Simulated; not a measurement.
# Er2Ge2Ti2, PBE: a self-consistent calculation at fixed positions

Program: an electronic-structure code (development build), plane waves with its own PAW datasets. The cell matches entry 1526900 of the Crystallography Open Database, at 0.983 times its volume per atom.

## Input

Lengths are in Å, energies in eV and positions fractional. Keys for the starting density, mixing and convergence are left out.

```yaml
crystal:
  lattice:
    - [3.978415, 0.0, 0.0]
    - [0.0, 3.978415, 0.0]
    - [0.0, 0.0, 7.479539]
  atoms:
    - { symbol: Er, position: [0.25, 0.25, 0.657] }
    - { symbol: Er, position: [0.75, 0.75, 0.343] }
    - { symbol: Ge, position: [0.25, 0.25, 0.254] }
    - { symbol: Ge, position: [0.75, 0.75, 0.746] }
    - { symbol: Ti, position: [0.75, 0.25, 0.0] }
    - { symbol: Ti, position: [0.25, 0.75, 0.0] }
kpoints:
  mp_grid: { grid: [5, 5, 3], shift: [0.5, 0.5, 0.0] }
magnetization:
  spin_polarized: false
scf:
  occupations: { method: fermi_dirac }
  lower_state_search: "off"
hamiltonian:
  pseudopotentials: { kind: paw }
  xc: pbe
basis:
  ecutwfc: 420
```

## Result

- Free energy: -37764.9922 eV per cell, -6294.1654 eV per atom (its zero depends on the PAW datasets)
- Energy extrapolated to zero smearing: -37764.3988 eV per cell
- Valence electrons: 96
- k-points at the start of the run: 12
- Spin: not polarised

Electrons near each atom are the smooth valence density's integral over a sphere (radii in Å: Er 1.40, Ge 1.40, Ti 1.40). The spheres may overlap, only waves up to 11 Å⁻¹ are summed, and the values aren't ionic charges.

| Atom | Electrons |
|---|---|
| Er 1 | 20.07 |
| Er 2 | 20.07 |
| Ge 3 | 13.23 |
| Ge 4 | 13.23 |
| Ti 5 | 10.93 |
| Ti 6 | 10.93 |

Long-wave Fourier components of the smooth valence density, as its integral over the cell times exp(-iG·r), in electrons:

| h k l | d, Å | Re | Im |
|---|---|---|---|
| 0 0 1 | 7.479 | -1.10 | 0.00 |
| 0 0 2 | 3.740 | -17.8 | 0.00 |
| 0 1 1 | 3.512 | 5.49 | 0.00 |
| 0 1 -1 | 3.512 | -5.49 | 0.00 |
| 1 0 1 | 3.512 | 5.49 | 0.00 |
| 1 0 -1 | 3.512 | -5.49 | 0.00 |
| 1 1 0 | 2.813 | -32.8 | 0.00 |
| 1 -1 0 | 2.813 | 32.8 | 0.00 |
| 0 1 2 | 2.725 | -24.0 | 0.00 |
| 0 1 -2 | 2.725 | 24.0 | 0.00 |
| 1 0 2 | 2.725 | -24.0 | 0.00 |
| 1 0 -2 | 2.725 | 24.0 | 0.00 |
| 1 1 1 | 2.633 | 28.1 | 0.00 |
| 1 1 -1 | 2.633 | 28.1 | 0.00 |

This state isn't known to be the ground state.
